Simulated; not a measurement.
# Cu2Al2O4, r2SCAN: a self-consistent calculation at fixed positions

Program: an electronic-structure code (development build), plane waves with its own PAW datasets. The cell matches entry 9008313 of the Crystallography Open Database, at 1.044 times its volume per atom.

## Input

Lengths are in Å, energies in eV and positions fractional. Keys for the starting density, mixing and convergence are left out.

```yaml
crystal:
  lattice:
    - [2.89924739, 0.0, 0.0]
    - [-1.4496237, 2.51082128, 0.0]
    - [0.0, 0.0, 11.45598348]
  atoms:
    - { symbol: Cu, position: [0.33333, 0.66667, 0.25] }
    - { symbol: Cu, position: [0.66666, 0.33333, 0.75] }
    - { symbol: Al, position: [0.0, 0.0, 0.0] }
    - { symbol: Al, position: [0.0, 0.0, 0.5] }
    - { symbol: O, position: [0.33333, 0.66667, 0.0859] }
    - { symbol: O, position: [0.66666, 0.33333, 0.5859] }
    - { symbol: O, position: [0.33333, 0.66667, 0.4141] }
    - { symbol: O, position: [0.66667, 0.33334, 0.9141] }
kpoints:
  mp_grid: { grid: [7, 7, 2], shift: [0.0, 0.0, 0.5] }
magnetization:
  spin_polarized: true
scf:
  occupations: { method: gaussian, width: 0.0971 }
hamiltonian:
  pseudopotentials: { kind: paw }
  xc: r2scan
basis:
  ecutwfc: 500
```

## Result

- Free energy: -16625.3990 eV per cell, -2078.1749 eV per atom (its zero depends on the PAW datasets)
- Energy extrapolated to zero smearing: -16625.3990 eV per cell
- Valence electrons: 68
- k-points at the start of the run: 8
- Spin: collinear, with every site's spin moment under 0.01 μB

Electrons near each atom are the smooth valence density's integral over a sphere (radii in Å: Cu 1.40, Al 1.40, O 0.95). The spheres may overlap, only waves up to 11 Å⁻¹ are summed, and the values aren't ionic charges.

| Atom | Electrons |
|---|---|
| Cu 1 | 18.86 |
| Cu 2 | 18.86 |
| Al 3 | 3.52 |
| Al 4 | 3.52 |
| O 5 | 5.88 |
| O 6 | 5.88 |
| O 7 | 5.88 |
| O 8 | 5.88 |

Long-wave Fourier components of the smooth valence density, as its integral over the cell times exp(-iG·r), in electrons:

| h k l | d, Å | Re | Im |
|---|---|---|---|
| 0 0 2 | 5.728 | -20.7 | 0.00 |
| 0 0 4 | 2.864 | 19.6 | 0.00 |
| 1 -1 0 | 2.511 | -21.0 | 0.00 |
| 0 1 0 | 2.511 | -21.0 | 0.00 |
| 1 0 0 | 2.511 | -21.0 | 0.00 |
| 0 1 1 | 2.453 | 29.6 | 0.00 |
| 0 1 -1 | 2.453 | -29.6 | 0.00 |
| 1 -1 1 | 2.453 | 29.6 | 0.00 |
| 1 -1 -1 | 2.453 | -29.6 | 0.00 |
| 1 0 1 | 2.453 | -29.6 | 0.00 |
| 1 0 -1 | 2.453 | 29.6 | 0.00 |
| 1 -1 2 | 2.300 | 9.21 | 0.00 |
| 1 -1 -2 | 2.300 | 9.21 | 0.00 |
| 0 1 2 | 2.300 | 9.21 | 0.00 |

This state isn't known to be the ground state.
